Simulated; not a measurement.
# TiO, r2SCANh: a self-consistent calculation at fixed positions

Program: an electronic-structure code (development build), plane waves with its own PAW datasets. The cell matches entry 1536851 of the Crystallography Open Database, at 0.977 times its volume per atom.

## Input

Lengths are in Å, energies in eV and positions fractional. Keys for the starting density, mixing and convergence are left out.

```yaml
crystal:
  lattice:
    - [0.0, 2.129721, 2.129721]
    - [2.129721, 0.0, 2.129721]
    - [2.129721, 2.129721, 0.0]
  atoms:
    - { symbol: Ti, position: [0.0, 0.0, 0.0], spin: 1.0 }
    - { symbol: O, position: [0.5, 0.5, 0.5] }
kpoints:
  mp_grid: { grid: [7, 7, 7], shift: [0, 0, 0] }
magnetization:
  spin_polarized: true
scf:
  occupations: { method: fermi_dirac, width: 0.0109 }
hamiltonian:
  pseudopotentials: { kind: paw }
  xc: r2scanh
basis:
  ecutwfc: 500
```

## Result

- Free energy: -3074.5100 eV per cell, -1537.2550 eV per atom (its zero depends on the PAW datasets)
- Energy extrapolated to zero smearing: -3074.5098 eV per cell
- Valence electrons: 18
- k-points at the start of the run: 20
- Spin: collinear, with every site's spin moment under 0.01 μB

Electrons near each atom are the smooth valence density's integral over a sphere (radii in Å: Ti 1.40, O 0.95). The spheres may overlap, only waves up to 11 Å⁻¹ are summed, and the values aren't ionic charges.

| Atom | Electrons |
|---|---|
| Ti 1 | 11.44 |
| O 2 | 5.85 |

Long-wave Fourier components of the smooth valence density, as its integral over the cell times exp(-iG·r), in electrons:

| h k l | d, Å | Re | Im |
|---|---|---|---|
| 0 0 1 | 2.459 | 2.30 | 0.00 |
| 0 1 0 | 2.459 | 2.30 | 0.00 |
| 1 0 0 | 2.459 | 2.30 | 0.00 |
| 1 1 1 | 2.459 | 2.30 | 0.00 |
| 0 1 1 | 2.130 | 8.53 | 0.00 |
| 1 0 1 | 2.130 | 8.53 | 0.00 |
| 1 1 0 | 2.130 | 8.53 | 0.00 |
| 0 1 -1 | 1.506 | 4.85 | 0.00 |
| 1 0 -1 | 1.506 | 4.85 | 0.00 |
| 1 1 2 | 1.506 | 4.85 | 0.00 |
| 1 2 1 | 1.506 | 4.85 | 0.00 |
| 1 -1 0 | 1.506 | 4.85 | 0.00 |
| 2 1 1 | 1.506 | 4.85 | 0.00 |
| 0 1 2 | 1.284 | 0.81 | 0.00 |

This state isn't known to be the ground state. A hybrid can settle in a wrong state on a partly filled d or f shell, so these values are doubtful.
